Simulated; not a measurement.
# Cs2InZrF6, r2SCAN: a self-consistent calculation at fixed positions

Program: an electronic-structure code (development build), plane waves with its own PAW datasets. The cell is a known structure type with other elements put in, then strained and with its atoms displaced. It was generated, and needn't be a real material.

## Input

Lengths are in Å, energies in eV and positions fractional. Keys for the starting density, mixing and convergence are left out.

```yaml
crystal:
  lattice:
    - [0.062492, 4.44108, 4.422711]
    - [4.362969, 0.048723, 4.43648]
    - [4.398042, 4.489921, 0.01365]
  atoms:
    - { symbol: Cs, position: [0.256708, 0.255168, 0.245756] }
    - { symbol: Cs, position: [0.750598, 0.751219, 0.744734] }
    - { symbol: In, position: [0.992287, 0.006023, 0.993974] }
    - { symbol: Zr, position: [0.507894, 0.500223, 0.494832] }
    - { symbol: F, position: [0.767261, 0.2306, 0.228965] }
    - { symbol: F, position: [0.229961, 0.771962, 0.224701] }
    - { symbol: F, position: [0.225464, 0.776393, 0.775565] }
    - { symbol: F, position: [0.772572, 0.225308, 0.777759] }
    - { symbol: F, position: [0.223799, 0.22847, 0.775476] }
    - { symbol: F, position: [0.772206, 0.765699, 0.236296] }
kpoints:
  mp_grid: { grid: [4, 4, 4], shift: [0.5, 0.0, 0.0] }
magnetization:
  spin_polarized: false
scf:
  occupations: { method: methfessel_paxton, width: 0.2783 }
  lower_state_search: "off"
hamiltonian:
  pseudopotentials: { kind: paw }
  xc: r2scan
basis:
  ecutwfc: 500
```

## Result

- Free energy: -26043.2033 eV per cell, -2604.3203 eV per atom (its zero depends on the PAW datasets)
- Energy extrapolated to zero smearing: -26043.1538 eV per cell
- Valence electrons: 85
- k-points at the start of the run: 32
- Spin: not polarised

Electrons near each atom are the smooth valence density's integral over a sphere (radii in Å: Cs 1.40, In 1.40, Zr 1.40, F 0.96). The spheres may overlap, only waves up to 11 Å⁻¹ are summed, and the values aren't ionic charges.

| Atom | Electrons |
|---|---|
| Cs 1 | 6.72 |
| Cs 2 | 6.72 |
| In 3 | 12.18 |
| Zr 4 | 10.05 |
| F 5 | 6.78 |
| F 6 | 6.75 |
| F 7 | 6.79 |
| F 8 | 6.80 |
| F 9 | 6.77 |
| F 10 | 6.77 |

Long-wave Fourier components of the smooth valence density, as its integral over the cell times exp(-iG·r), in electrons:

| h k l | d, Å | Re | Im |
|---|---|---|---|
| 1 1 1 | 5.133 | 7.52 | 0.58 |
| 0 0 1 | 5.112 | 6.79 | -0.02 |
| 0 1 0 | 5.058 | 6.32 | -0.35 |
| 1 0 0 | 5.037 | 6.37 | 0.97 |
| 1 0 1 | 4.440 | 20.7 | 0.59 |
| 1 1 0 | 4.423 | 20.7 | -0.24 |
| 0 1 1 | 4.348 | 20.7 | 0.37 |
| 1 1 2 | 3.142 | 10.4 | 0.83 |
| 0 1 -1 | 3.134 | 10.1 | -1.99 |
| 2 1 1 | 3.133 | 10.2 | 0.28 |
| 1 2 1 | 3.111 | 10.1 | 0.01 |
| 1 0 -1 | 3.091 | 9.88 | -1.71 |
| 1 -1 0 | 3.073 | 9.70 | -0.03 |
| 2 1 2 | 2.689 | 0.32 | 1.16 |

This state isn't known to be the ground state.
